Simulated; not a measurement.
# Ga6Sn2, PBE: a self-consistent calculation at fixed positions

Program: an electronic-structure code (development build), plane waves with its own PAW datasets. The cell is a known structure type with other elements put in, at an estimated volume. It was generated, and needn't be a real material.

## Input

Lengths are in Å, energies in eV and positions fractional. Keys for the starting density, mixing and convergence are left out.

```yaml
crystal:
  lattice:
    - [5.178443, 0.0, 0.0]
    - [0.0, 5.178443, 0.0]
    - [0.0, 0.0, 5.178443]
  atoms:
    - { symbol: Ga, position: [0.25, 0.0, 0.5] }
    - { symbol: Ga, position: [0.5, 0.75, 0.0] }
    - { symbol: Ga, position: [0.75, 0.0, 0.5] }
    - { symbol: Ga, position: [0.5, 0.25, 0.0] }
    - { symbol: Ga, position: [0.0, 0.5, 0.75] }
    - { symbol: Ga, position: [0.0, 0.5, 0.25] }
    - { symbol: Sn, position: [0.0, 0.0, 0.0] }
    - { symbol: Sn, position: [0.5, 0.5, 0.5] }
kpoints:
  mp_grid: { grid: [4, 4, 4], shift: [0.0, 0.0, 0.0] }
magnetization:
  spin_polarized: false
scf:
  occupations: { method: fermi_dirac, width: 0.046 }
  lower_state_search: "off"
hamiltonian:
  pseudopotentials: { kind: paw }
  xc: pbe
basis:
  ecutwfc: 420
```

## Result

- Free energy: -34744.3259 eV per cell, -4343.0407 eV per atom (its zero depends on the PAW datasets)
- Energy extrapolated to zero smearing: -34744.3053 eV per cell
- Valence electrons: 106
- k-points at the start of the run: 10
- Spin: not polarised

Electrons near each atom are the smooth valence density's integral over a sphere (radii in Å: Ga 1.40, Sn 1.40). The spheres may overlap, only waves up to 11 Å⁻¹ are summed, and the values aren't ionic charges.

| Atom | Electrons |
|---|---|
| Ga 1 | 12.16 |
| Ga 2 | 12.16 |
| Ga 3 | 12.16 |
| Ga 4 | 12.16 |
| Ga 5 | 12.16 |
| Ga 6 | 12.16 |
| Sn 7 | 12.31 |
| Sn 8 | 12.31 |

Long-wave Fourier components of the smooth valence density, as its integral over the cell times exp(-iG·r), in electrons:

| h k l | d, Å | Re | Im |
|---|---|---|---|
| 0 1 1 | 3.662 | -1.06 | 0.00 |
| 0 1 -1 | 3.662 | -1.06 | 0.00 |
| 1 0 1 | 3.662 | -1.06 | 0.00 |
| 1 0 -1 | 3.662 | -1.06 | 0.00 |
| 1 1 0 | 3.662 | -1.06 | 0.00 |
| 1 -1 0 | 3.662 | -1.06 | 0.00 |
| 0 0 2 | 2.589 | 30.9 | 0.00 |
| 0 2 0 | 2.589 | 30.9 | 0.00 |
| 2 0 0 | 2.589 | 30.9 | 0.00 |
| 0 1 2 | 2.316 | 30.9 | 0.00 |
| 0 1 -2 | 2.316 | 30.9 | 0.00 |
| 0 2 1 | 2.316 | -30.9 | 0.00 |
| 0 2 -1 | 2.316 | -30.9 | 0.00 |
| 1 0 2 | 2.316 | -30.9 | 0.00 |

This state isn't known to be the ground state.
